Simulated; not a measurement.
# Co4ZrZn, PBE: a self-consistent calculation at fixed positions

Program: an electronic-structure code (development build), plane waves with its own PAW datasets. The cell is a known structure type with other elements put in, then strained and with its atoms displaced. It was generated, and needn't be a real material.

## Input

Lengths are in Å, energies in eV and positions fractional. Keys for the starting density, mixing and convergence are left out.

```yaml
crystal:
  lattice:
    - [0.001337, 3.409125, 3.399295]
    - [3.376485, 0.014949, 3.385683]
    - [3.39464, 3.413667, -0.003206]
  atoms:
    - { symbol: Co, position: [0.621197, 0.623923, 0.629699] }
    - { symbol: Co, position: [0.132929, 0.638455, 0.622289] }
    - { symbol: Co, position: [0.627994, 0.630115, 0.114539] }
    - { symbol: Co, position: [0.624027, 0.147364, 0.625446] }
    - { symbol: Zr, position: [0.983925, 0.9998, 0.021326] }
    - { symbol: Zn, position: [0.23874, 0.272426, 0.244892] }
kpoints:
  mp_grid: { grid: [5, 5, 5], shift: [0.5, 0.0, 0.5] }
magnetization:
  spin_polarized: false
scf:
  occupations: { method: fermi_dirac }
  lower_state_search: "off"
hamiltonian:
  pseudopotentials: { kind: paw }
  xc: pbe
basis:
  ecutwfc: 420
```

## Result

- Free energy: -28008.7175 eV per cell, -4668.1196 eV per atom (its zero depends on the PAW datasets)
- Energy extrapolated to zero smearing: -28008.5608 eV per cell
- Valence electrons: 92
- k-points at the start of the run: 63
- Spin: not polarised

Electrons near each atom are the smooth valence density's integral over a sphere (radii in Å: Co 1.39, Zr 1.40, Zn 1.40). The spheres may overlap, only waves up to 11 Å⁻¹ are summed, and the values aren't ionic charges.

| Atom | Electrons |
|---|---|
| Co 1 | 17.09 |
| Co 2 | 17.07 |
| Co 3 | 17.08 |
| Co 4 | 17.09 |
| Zr 5 | 10.12 |
| Zn 6 | 11.43 |

Long-wave Fourier components of the smooth valence density, as its integral over the cell times exp(-iG·r), in electrons:

| h k l | d, Å | Re | Im |
|---|---|---|---|
| 0 0 1 | 3.929 | -11.3 | 10.2 |
| 1 1 1 | 3.924 | -14.2 | -8.11 |
| 1 0 0 | 3.922 | -12.3 | 10.6 |
| 0 1 0 | 3.901 | -14.0 | 10.3 |
| 1 0 1 | 3.404 | -2.41 | -1.17 |
| 1 1 0 | 3.394 | 1.06 | 1.11 |
| 0 1 1 | 3.385 | -2.00 | -0.03 |
| 2 1 1 | 2.407 | 11.7 | 0.61 |
| 1 1 2 | 2.407 | 11.5 | -3.99 |
| 1 0 -1 | 2.403 | 11.6 | 3.66 |
| 0 1 -1 | 2.400 | 11.6 | 1.21 |
| 1 -1 0 | 2.393 | 11.5 | 0.31 |
| 1 2 1 | 2.391 | 11.6 | -0.89 |
| 2 1 2 | 2.055 | 17.8 | -20.2 |

This state isn't known to be the ground state.
